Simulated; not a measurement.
# FeCr, HSE06: a self-consistent calculation at fixed positions

Program: an electronic-structure code (development build), plane waves with its own PAW datasets. The cell is a known structure type with other elements put in, at an estimated volume. It was generated, and needn't be a real material.

## Input

Lengths are in Å, energies in eV and positions fractional. Keys for the starting density, mixing and convergence are left out.

```yaml
crystal:
  lattice:
    - [0.0, 2.128161, 2.128161]
    - [2.128161, 0.0, 2.128161]
    - [2.128161, 2.128161, 0.0]
  atoms:
    - { symbol: Fe, position: [0.0, 0.0, 0.0] }
    - { symbol: Cr, position: [0.5, 0.5, 0.5] }
kpoints:
  mp_grid: { grid: [4, 4, 4], shift: [0, 0, 0] }
magnetization:
  spin_polarized: false
scf:
  occupations: { method: fermi_dirac }
hamiltonian:
  pseudopotentials: { kind: paw }
  xc: hse06
basis:
  ecutwfc: 420
```

## Result

The hybrid ran on the mesh above. Its free energy and density were then corrected to a 7×7×7 mesh, by adding the change that a PBE run showed between the two meshes.

- Free energy: -7850.5642 eV per cell, -3925.2821 eV per atom (its zero depends on the PAW datasets)
- Valence electrons: 30
- k-points at the start of the run: 8
- Spin: not polarised

Electrons near each atom are the smooth valence density's integral over a sphere (radii in Å: Fe 1.40, Cr 1.40). The spheres may overlap, only waves up to 11 Å⁻¹ are summed, and the values aren't ionic charges.

| Atom | Electrons |
|---|---|
| Fe 1 | 17.44 |
| Cr 2 | 14.93 |

Long-wave Fourier components of the smooth valence density, as its integral over the cell times exp(-iG·r), in electrons:

| h k l | d, Å | Re | Im |
|---|---|---|---|
| 0 1 0 | 2.457 | 2.06 | 0.00 |
| 1 0 0 | 2.457 | 2.06 | 0.00 |
| 1 1 1 | 2.457 | 2.06 | 0.00 |
| 0 0 1 | 2.457 | 2.06 | 0.00 |
| 0 1 1 | 2.128 | 16.0 | 0.00 |
| 1 0 1 | 2.128 | 16.0 | 0.00 |
| 1 1 0 | 2.128 | 16.0 | 0.00 |
| 1 -1 0 | 1.505 | 10.4 | 0.00 |
| 1 2 1 | 1.505 | 10.4 | 0.00 |
| 2 1 1 | 1.505 | 10.4 | 0.00 |
| 0 1 -1 | 1.505 | 10.4 | 0.00 |
| 1 0 -1 | 1.505 | 10.4 | 0.00 |
| 1 1 2 | 1.505 | 10.4 | 0.00 |
| 0 2 1 | 1.283 | 1.21 | 0.00 |

This state isn't known to be the ground state.
